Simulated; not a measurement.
# Ce2B4Ru4, PBE +U: a self-consistent calculation at fixed positions

Program: an electronic-structure code (development build), plane waves with its own PAW datasets. The cell is strained, with displaced atoms. It was generated, and needn't be a real material.

## Input

Lengths are in Å, energies in eV and positions fractional. Keys for the starting density, mixing and convergence are left out.

```yaml
crystal:
  lattice:
    - [-3.305065, 4.604361, -0.001968]
    - [3.312091, 0.002853, 5.08817]
    - [3.317138, 4.613007, -0.000687]
  atoms:
    - { symbol: Ce, position: [0.274865, 0.500181, 0.227412], spin: 1.0 }
    - { symbol: B, position: [0.561824, 0.498554, 0.5712], spin: 0.0 }
    - { symbol: B, position: [0.90849, 0.490034, 0.955655], spin: 0.0 }
    - { symbol: B, position: [0.330613, 0.002818, 0.304348], spin: 0.0 }
    - { symbol: B, position: [0.662938, 0.957426, 0.727524], spin: 0.0 }
    - { symbol: Ce, position: [0.005505, 0.000658, 0.006172], spin: 1.0 }
    - { symbol: Ru, position: [0.902614, 0.782803, 0.592427], spin: 2.0 }
    - { symbol: Ru, position: [0.591951, 0.216309, 0.918241], spin: 2.0 }
    - { symbol: Ru, position: [0.3803, 0.736383, 0.62453], spin: 2.0 }
    - { symbol: Ru, position: [0.624306, 0.263969, 0.381391], spin: 2.0 }
kpoints:
  mp_grid: { grid: [4, 4, 4], shift: [0.5, 0.5, 0.0] }
magnetization:
  spin_polarized: true
scf:
  occupations: { method: fermi_dirac }
hamiltonian:
  pseudopotentials: { kind: paw }
  xc: pbe
  hubbard:
    projectors: all-electron-ortho-atomic
    sites: [{ species: Ce, l: f, u_eff: 2.95 }]
basis:
  ecutwfc: 420
```

## Result

- Free energy: -37292.3738 eV per cell, -3729.2374 eV per atom (its zero depends on the PAW datasets)
- Energy extrapolated to zero smearing: -37292.2994 eV per cell
- Valence electrons: 100
- k-points at the start of the run: 32
- Spin: collinear
- Total spin moment of the cell: about 2.0 μB

Electrons near each atom are the smooth valence density's integral over a sphere (radii in Å: Ce 1.40, B 1.15, Ru 1.40). The spheres may overlap, only waves up to 11 Å⁻¹ are summed, and the values aren't ionic charges. The spin moments are the program's own, from other spheres that don't overlap.

| Atom | Electrons | Spin moment, μB |
|---|---|---|
| Ce 1 | 9.33 | 0.95 |
| B 2 | 3.04 | 0.00 |
| B 3 | 2.89 | 0.00 |
| B 4 | 3.36 | 0.00 |
| B 5 | 2.96 | 0.00 |
| Ce 6 | 9.33 | 0.96 |
| Ru 7 | 15.46 | -0.02 |
| Ru 8 | 15.59 | -0.02 |
| Ru 9 | 15.49 | -0.01 |
| Ru 10 | 15.48 | -0.02 |

Long-wave Fourier components of the smooth valence density, as its integral over the cell times exp(-iG·r), in electrons:

| h k l | d, Å | Re | Im |
|---|---|---|---|
| 0 1 0 | 5.088 | 3.14 | 0.41 |
| 0 0 1 | 4.759 | -10.2 | 7.33 |
| 0 1 1 | 4.759 | -11.8 | -12.8 |
| 1 -1 0 | 4.751 | -8.43 | -12.0 |
| 1 0 0 | 4.749 | -14.7 | 8.69 |
| 1 0 1 | 4.609 | -0.23 | -0.60 |
| 1 -1 1 | 3.417 | -1.28 | 0.34 |
| 1 1 1 | 3.415 | 1.43 | -0.56 |
| 1 -1 -1 | 3.311 | 0.63 | 0.26 |
| 0 1 -1 | 2.870 | 18.0 | -20.5 |
| 0 2 1 | 2.870 | 18.5 | -19.2 |
| 1 -2 0 | 2.869 | 18.6 | -19.0 |
| 1 1 0 | 2.867 | 17.1 | 19.5 |
| 1 -2 -1 | 2.776 | 8.95 | -1.22 |

This state isn't known to be the ground state. An open f shell has many self-consistent states, and a run often ends in a higher one.
